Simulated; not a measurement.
# BeRb2F6, PBE: a self-consistent calculation at fixed positions

Program: an electronic-structure code (development build), plane waves with its own PAW datasets. The cell is a known structure type with other elements put in, at an estimated volume. It was generated, and needn't be a real material.

## Input

Lengths are in Å, energies in eV and positions fractional. Keys for the starting density, mixing and convergence are left out.

```yaml
crystal:
  lattice:
    - [0.0, 4.218, 4.218]
    - [4.218, 0.0, 4.218]
    - [4.218, 4.218, 0.0]
  atoms:
    - { symbol: Be, position: [0.0, 0.0, 0.0] }
    - { symbol: Rb, position: [0.25, 0.25, 0.25] }
    - { symbol: Rb, position: [0.75, 0.75, 0.75] }
    - { symbol: F, position: [0.798, 0.202, 0.202] }
    - { symbol: F, position: [0.202, 0.798, 0.202] }
    - { symbol: F, position: [0.202, 0.798, 0.798] }
    - { symbol: F, position: [0.798, 0.202, 0.798] }
    - { symbol: F, position: [0.202, 0.202, 0.798] }
    - { symbol: F, position: [0.798, 0.798, 0.202] }
kpoints:
  mp_grid: { grid: [4, 4, 4], shift: [0.0, 0.0, 0.0] }
magnetization:
  spin_polarized: false
scf:
  occupations: { method: fermi_dirac }
  lower_state_search: "off"
hamiltonian:
  pseudopotentials: { kind: paw }
  xc: pbe
basis:
  ecutwfc: 420
```

## Result

- Free energy: -11480.7255 eV per cell, -1275.6362 eV per atom (its zero depends on the PAW datasets)
- Energy extrapolated to zero smearing: -11480.5205 eV per cell
- Valence electrons: 62
- k-points at the start of the run: 8
- Spin: not polarised

Electrons near each atom are the smooth valence density's integral over a sphere (radii in Å: Be 1.31, Rb 1.40, F 0.96). The spheres may overlap, only waves up to 11 Å⁻¹ are summed, and the values aren't ionic charges.

| Atom | Electrons |
|---|---|
| Be 1 | 4.58 |
| Rb 2 | 7.46 |
| Rb 3 | 7.46 |
| F 4 | 6.61 |
| F 5 | 6.61 |
| F 6 | 6.61 |
| F 7 | 6.61 |
| F 8 | 6.61 |
| F 9 | 6.61 |

Long-wave Fourier components of the smooth valence density, as its integral over the cell times exp(-iG·r), in electrons:

| h k l | d, Å | Re | Im |
|---|---|---|---|
| 0 0 1 | 4.870 | 12.5 | 0.00 |
| 0 1 0 | 4.870 | 12.5 | 0.00 |
| 1 0 0 | 4.870 | 12.5 | 0.00 |
| 1 1 1 | 4.870 | 12.5 | 0.00 |
| 0 1 1 | 4.218 | 3.91 | 0.00 |
| 1 0 1 | 4.218 | 3.91 | 0.00 |
| 1 1 0 | 4.218 | 3.91 | 0.00 |
| 0 1 -1 | 2.983 | 1.75 | 0.00 |
| 1 0 -1 | 2.983 | 1.75 | 0.00 |
| 1 1 2 | 2.983 | 1.75 | 0.00 |
| 1 2 1 | 2.983 | 1.75 | 0.00 |
| 1 -1 0 | 2.983 | 1.75 | 0.00 |
| 2 1 1 | 2.983 | 1.75 | 0.00 |
| 0 1 2 | 2.543 | -1.61 | 0.00 |

This state isn't known to be the ground state.
